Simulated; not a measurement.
# N2, a composed functional: a self-consistent calculation at fixed positions

Program: an electronic-structure code (development build), plane waves with its own PAW datasets. The system is an isolated atom, molecule or cluster in a periodic box.

## Input

Lengths are in Å, energies in eV and positions fractional. Keys for the starting density, mixing and convergence are left out.

```yaml
crystal:
  lattice:
    - [9.723469, 0.0, 0.0]
    - [0.0, 9.723469, 0.0]
    - [0.0, 0.0, 9.723469]
  atoms:
    - { symbol: "N", position: [0.5, 0.5, 0.426808987], spin: 1.0 }
    - { symbol: "N", position: [0.5, 0.5, 0.573191013], spin: 1.0 }
kpoints:
  mp_grid: { grid: [1, 1, 1], shift: [0.0, 0.0, 0.0] }
magnetization:
  spin_polarized: true
scf:
  occupations: { method: gaussian, width: 0.012 }
hamiltonian:
  pseudopotentials: { kind: paw }
  xc: { exchange: rpbe, correlation: lda }
basis:
  ecutwfc: 420
```

## Result

- Free energy: -781.4465 eV per cell, -390.7233 eV per atom (its zero depends on the PAW datasets)
- Energy extrapolated to zero smearing: -781.4465 eV per cell
- Valence electrons: 10
- k-points at the start of the run: 1
- Spin: collinear, with every site's spin moment under 0.01 μB

Electrons near each atom are the smooth valence density's integral over a sphere (radii in Å: N 1.02). The spheres may overlap, only waves up to 11 Å⁻¹ are summed, and the values aren't ionic charges.

| Atom | Electrons |
|---|---|
| N 1 | 4.56 |
| N 2 | 4.56 |

Long-wave Fourier components of the smooth valence density, as its integral over the cell times exp(-iG·r), in electrons:

| h k l | d, Å | Re | Im |
|---|---|---|---|
| 0 0 1 | 9.723 | -8.52 | 0.00 |
| 0 1 0 | 9.723 | -9.54 | 0.00 |
| 1 0 0 | 9.723 | -9.54 | 0.00 |
| 0 1 1 | 6.875 | 8.14 | 0.00 |
| 0 1 -1 | 6.875 | 8.14 | 0.00 |
| 1 0 1 | 6.875 | 8.14 | 0.00 |
| 1 0 -1 | 6.875 | 8.14 | 0.00 |
| 1 1 0 | 6.875 | 9.11 | 0.00 |
| 1 -1 0 | 6.875 | 9.11 | 0.00 |
| 1 1 1 | 5.614 | -7.77 | 0.00 |
| 1 1 -1 | 5.614 | -7.77 | 0.00 |
| 1 -1 1 | 5.614 | -7.77 | 0.00 |
| 1 -1 -1 | 5.614 | -7.77 | 0.00 |
| 0 0 2 | 4.862 | 4.98 | 0.00 |

This state isn't known to be the ground state.
